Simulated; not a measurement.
# Tl2Sc2P2S10, a composed functional: a self-consistent calculation at fixed positions

Program: an electronic-structure code (development build), plane waves with its own PAW datasets. The cell is a known structure type with other elements put in, then strained and with its atoms displaced. It was generated, and needn't be a real material.

## Input

Lengths are in Å, energies in eV and positions fractional. Keys for the starting density, mixing and convergence are left out.

```yaml
crystal:
  lattice:
    - [6.21984, -0.006871, -0.032198]
    - [-0.244062, 6.981558, 0.00424]
    - [-1.236414, -2.537203, 8.425673]
  atoms:
    - { symbol: Tl, position: [0.27615, 0.32281, 0.547714] }
    - { symbol: Tl, position: [0.732857, 0.681431, 0.456083] }
    - { symbol: Sc, position: [0.503274, 0.273365, 0.998898] }
    - { symbol: Sc, position: [0.503026, 0.718018, 0.001135] }
    - { symbol: P, position: [0.72509, 0.095879, 0.27332] }
    - { symbol: P, position: [0.272594, 0.898122, 0.732085] }
    - { symbol: S, position: [0.392832, 0.065404, 0.174403] }
    - { symbol: S, position: [0.608676, 0.938666, 0.829923] }
    - { symbol: S, position: [0.325778, 0.542867, 0.132152] }
    - { symbol: S, position: [0.658352, 0.454961, 0.870257] }
    - { symbol: S, position: [0.840965, 0.30902, 0.17722] }
    - { symbol: S, position: [0.163532, 0.688003, 0.827476] }
    - { symbol: S, position: [0.156106, 0.174657, 0.835314] }
    - { symbol: S, position: [0.843964, 0.835306, 0.173269] }
    - { symbol: S, position: [0.767336, 0.19075, 0.508035] }
    - { symbol: S, position: [0.229175, 0.823662, 0.507634] }
kpoints:
  mp_grid: { grid: [3, 3, 2], shift: [0.0, 0.5, 0.0] }
magnetization:
  spin_polarized: false
scf:
  occupations: { method: fermi_dirac }
  lower_state_search: "off"
hamiltonian:
  pseudopotentials: { kind: paw }
  xc: { exchange: r2scan, correlation: pbe }
basis:
  ecutwfc: 500
```

## Result

- Free energy: -37783.0248 eV per cell, -2361.4390 eV per atom (its zero depends on the PAW datasets)
- Energy extrapolated to zero smearing: -37782.8532 eV per cell
- Valence electrons: 118
- k-points at the start of the run: 10
- Spin: not polarised

Electrons near each atom are the smooth valence density's integral over a sphere (radii in Å: Tl 1.40, Sc 1.40, P 1.39, S 1.32). The spheres may overlap, only waves up to 11 Å⁻¹ are summed, and the values aren't ionic charges.

| Atom | Electrons |
|---|---|
| Tl 1 | 11.11 |
| Tl 2 | 11.11 |
| Sc 3 | 10.19 |
| Sc 4 | 10.20 |
| P 5 | 5.70 |
| P 6 | 5.77 |
| S 7 | 5.48 |
| S 8 | 5.49 |
| S 9 | 5.42 |
| S 10 | 5.55 |
| S 11 | 5.49 |
| S 12 | 5.54 |
| S 13 | 5.46 |
| S 14 | 5.56 |
| S 15 | 5.45 |
| S 16 | 5.58 |

Long-wave Fourier components of the smooth valence density, as its integral over the cell times exp(-iG·r), in electrons:

| h k l | d, Å | Re | Im |
|---|---|---|---|
| 0 0 1 | 8.420 | 8.31 | 0.49 |
| 0 1 0 | 6.685 | -1.71 | -0.42 |
| 0 1 -1 | 6.173 | -0.04 | 0.07 |
| 1 0 0 | 6.136 | -23.5 | 0.18 |
| 1 0 -1 | 5.387 | -33.2 | 0.24 |
| 1 -1 0 | 4.713 | 7.88 | -0.25 |
| 0 1 1 | 4.626 | -0.76 | -0.53 |
| 1 0 1 | 4.619 | -3.12 | -0.70 |
| 1 1 -1 | 4.449 | 5.62 | -0.76 |
| 1 1 0 | 4.350 | -2.98 | 1.03 |
| 1 -1 1 | 4.260 | -3.88 | 0.66 |
| 0 0 2 | 4.210 | 20.0 | -0.48 |
| 0 1 -2 | 4.141 | -5.82 | -0.07 |
| 1 -1 -1 | 3.979 | -8.98 | 0.74 |

This state isn't known to be the ground state.
